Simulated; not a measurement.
# Ru2Zn6, r2SCAN: a self-consistent calculation at fixed positions

Program: an electronic-structure code (development build), plane waves with its own PAW datasets. The cell is disordered. It was generated, and needn't be a real material.

## Input

Lengths are in Å, energies in eV and positions fractional. Keys for the starting density, mixing and convergence are left out.

```yaml
crystal:
  lattice:
    - [4.817766, 0.382729, -0.311184]
    - [-0.556855, 5.51558, -0.333966]
    - [-0.784286, -0.090222, 4.760888]
  atoms:
    - { symbol: Ru, position: [0.161601, 0.379113, 0.2635] }
    - { symbol: Ru, position: [0.991357, 0.84742, 0.327768] }
    - { symbol: Zn, position: [0.540797, 0.593895, 0.056467] }
    - { symbol: Zn, position: [0.819892, 0.811952, 0.786622] }
    - { symbol: Zn, position: [0.172681, 0.135034, 0.78431] }
    - { symbol: Zn, position: [0.790395, 0.400054, 0.577941] }
    - { symbol: Zn, position: [0.67334, 0.169173, 0.032668] }
    - { symbol: Zn, position: [0.498946, 0.031794, 0.436309] }
kpoints:
  mp_grid: { grid: [4, 3, 4], shift: [0.0, 0.5, 0.0] }
magnetization:
  spin_polarized: false
scf:
  occupations: { method: fermi_dirac }
  lower_state_search: "off"
hamiltonian:
  pseudopotentials: { kind: paw }
  xc: r2scan
basis:
  ecutwfc: 500
```

## Result

- Free energy: -31732.8514 eV per cell, -3966.6064 eV per atom (its zero depends on the PAW datasets)
- Energy extrapolated to zero smearing: -31732.7674 eV per cell
- Valence electrons: 104
- k-points at the start of the run: 26
- Spin: not polarised

Electrons near each atom are the smooth valence density's integral over a sphere (radii in Å: Ru 1.40, Zn 1.40). The spheres may overlap, only waves up to 11 Å⁻¹ are summed, and the values aren't ionic charges.

| Atom | Electrons |
|---|---|
| Ru 1 | 15.02 |
| Ru 2 | 15.11 |
| Zn 3 | 11.31 |
| Zn 4 | 11.65 |
| Zn 5 | 11.49 |
| Zn 6 | 11.37 |
| Zn 7 | 11.58 |
| Zn 8 | 11.55 |

Long-wave Fourier components of the smooth valence density, as the integral over the cell of the density times exp(-iG·r), in electrons:

| h k l | d, Å | Re | Im |
|---|---|---|---|
| 0 1 0 | 5.540 | 7.16 | -8.10 |
| 1 0 0 | 4.715 | 6.64 | 11.3 |
| 0 0 1 | 4.690 | -1.51 | -9.21 |
| 1 0 -1 | 3.784 | 0.83 | 2.29 |
| 0 1 -1 | 3.705 | -5.70 | -6.42 |
| 1 -1 0 | 3.649 | 10.9 | -4.96 |
| 1 1 0 | 3.535 | -8.89 | 4.41 |
| 0 1 1 | 3.466 | -3.92 | 6.54 |
| 1 1 -1 | 3.167 | -4.11 | 3.94 |
| 1 -1 -1 | 3.084 | 5.36 | 3.52 |
| 1 0 1 | 3.000 | -18.3 | 4.47 |
| 0 2 0 | 2.770 | -0.61 | 5.21 |
| 1 -1 1 | 2.712 | 20.0 | 18.5 |
| 1 1 1 | 2.571 | 23.1 | 0.16 |

This state isn't known to be the ground state.
